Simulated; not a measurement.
# Au4I3Br, r2SCAN: a self-consistent calculation at fixed positions

Program: an electronic-structure code (development build), plane waves with its own PAW datasets. The cell is a crystal's, with a point defect. It was generated, and needn't be a real material.

## Input

Lengths are in Å, energies in eV and positions fractional. Keys for the starting density, mixing and convergence are left out.

```yaml
crystal:
  lattice:
    - [4.241767, 0.111144, 0.029912]
    - [0.111144, 4.375677, 0.183914]
    - [0.094412, 0.580491, 13.434116]
  atoms:
    - { symbol: Au, position: [0.992085, 0.997522, 0.996471] }
    - { symbol: Au, position: [0.472835, 0.981796, 0.503285] }
    - { symbol: Au, position: [0.506235, 0.513159, 0.000426] }
    - { symbol: Au, position: [0.008007, 0.470855, 0.500216] }
    - { symbol: I, position: [0.248432, 0.253575, 0.151447] }
    - { symbol: I, position: [0.247538, 0.241972, 0.651025] }
    - { symbol: I, position: [0.764722, 0.721481, 0.343888] }
    - { symbol: Br, position: [0.74725, 0.733614, 0.843913] }
kpoints:
  mp_grid: { grid: [4, 4, 2], shift: [0.0, 0.5, 0.5] }
magnetization:
  spin_polarized: false
scf:
  occupations: { method: cold, width: 0.0359 }
  lower_state_search: "off"
hamiltonian:
  pseudopotentials: { kind: paw }
  xc: r2scan
basis:
  ecutwfc: 500
```

## Result

- Free energy: -78031.1033 eV per cell, -9753.8879 eV per atom (its zero depends on the PAW datasets)
- Energy extrapolated to zero smearing: -78031.1033 eV per cell
- Valence electrons: 134
- k-points at the start of the run: 16
- Spin: not polarised

Electrons near each atom are the smooth valence density's integral over a sphere (radii in Å: Au 1.40, I 1.40, Br 1.40). The spheres may overlap, only waves up to 11 Å⁻¹ are summed, and the values aren't ionic charges.

| Atom | Electrons |
|---|---|
| Au 1 | 17.71 |
| Au 2 | 17.85 |
| Au 3 | 17.90 |
| Au 4 | 18.07 |
| I 5 | 15.13 |
| I 6 | 15.27 |
| I 7 | 15.16 |
| Br 8 | 6.09 |

Long-wave Fourier components of the smooth valence density, as its integral over the cell times exp(-iG·r), in electrons:

| h k l | d, Å | Re | Im |
|---|---|---|---|
| 0 0 1 | 13.397 | -5.49 | -7.37 |
| 0 0 2 | 6.699 | 50.6 | -9.22 |
| 0 0 3 | 4.466 | 8.23 | 0.26 |
| 0 1 0 | 4.359 | -2.20 | -8.11 |
| 0 1 1 | 4.253 | 7.06 | 0.87 |
| 1 0 0 | 4.237 | 1.61 | -10.2 |
| 1 0 1 | 4.053 | 5.88 | -0.93 |
| 0 1 -1 | 4.046 | -6.24 | -4.88 |
| 1 0 -1 | 4.028 | -7.68 | 0.82 |
| 0 1 2 | 3.804 | -36.1 | -0.41 |
| 1 0 2 | 3.599 | -36.4 | 1.69 |
| 1 0 -2 | 3.564 | 35.5 | -1.96 |
| 0 1 -2 | 3.520 | 36.1 | 4.45 |
| 0 0 4 | 3.349 | 23.3 | 3.07 |

This state isn't known to be the ground state.
